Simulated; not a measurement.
# Na2Be2Sb2, r2SCAN: a self-consistent calculation at fixed positions

Program: an electronic-structure code (development build), plane waves with its own PAW datasets. The cell is a known structure type with other elements put in, at an estimated volume. It was generated, and needn't be a real material.

## Input

Lengths are in Å, energies in eV and positions fractional. Keys for the starting density, mixing and convergence are left out.

```yaml
crystal:
  lattice:
    - [4.030629, 0.0, 0.0]
    - [-2.015314, 3.49063, 0.0]
    - [0.0, 0.0, 9.441378]
  atoms:
    - { symbol: Na, position: [0.0, 0.0, 0.0] }
    - { symbol: Na, position: [0.0, 0.0, 0.5] }
    - { symbol: Be, position: [0.3333, 0.6667, 0.75] }
    - { symbol: Be, position: [0.6666, 0.3333, 0.25] }
    - { symbol: Sb, position: [0.3333, 0.6667, 0.25] }
    - { symbol: Sb, position: [0.6666, 0.3333, 0.75] }
kpoints:
  mp_grid: { grid: [5, 5, 2], shift: [0.0, 0.0, 0.5] }
magnetization:
  spin_polarized: false
scf:
  occupations: { method: fermi_dirac }
  lower_state_search: "off"
hamiltonian:
  pseudopotentials: { kind: paw }
  xc: r2scan
basis:
  ecutwfc: 500
```

## Result

- Free energy: -16163.7971 eV per cell, -2693.9662 eV per atom (its zero depends on the PAW datasets)
- Energy extrapolated to zero smearing: -16163.7964 eV per cell
- Valence electrons: 52
- k-points at the start of the run: 9
- Spin: not polarised

Electrons near each atom are the smooth valence density's integral over a sphere (radii in Å: Na 1.40, Be 1.31, Sb 1.40). The spheres may overlap, only waves up to 11 Å⁻¹ are summed, and the values aren't ionic charges.

| Atom | Electrons |
|---|---|
| Na 1 | 8.22 |
| Na 2 | 8.22 |
| Be 3 | 2.01 |
| Be 4 | 2.01 |
| Sb 5 | 13.41 |
| Sb 6 | 13.41 |

Long-wave Fourier components of the smooth valence density, as its integral over the cell times exp(-iG·r), in electrons:

| h k l | d, Å | Re | Im |
|---|---|---|---|
| 0 0 2 | 4.721 | -11.0 | 0.00 |
| 0 1 0 | 3.491 | 3.22 | 0.00 |
| 1 0 0 | 3.491 | 3.21 | 0.00 |
| 1 -1 0 | 3.491 | 3.21 | 0.00 |
| 0 1 1 | 3.274 | 15.4 | 0.00 |
| 0 1 -1 | 3.274 | -15.4 | 0.00 |
| 1 0 1 | 3.274 | -15.4 | 0.00 |
| 1 0 -1 | 3.274 | 15.4 | 0.00 |
| 1 -1 1 | 3.274 | 15.4 | 0.00 |
| 1 -1 -1 | 3.274 | -15.4 | 0.00 |
| 0 1 2 | 2.807 | 21.8 | 0.00 |
| 0 1 -2 | 2.807 | 21.8 | 0.00 |
| 1 0 2 | 2.807 | 21.8 | 0.00 |
| 1 0 -2 | 2.807 | 21.8 | 0.00 |

This state isn't known to be the ground state.
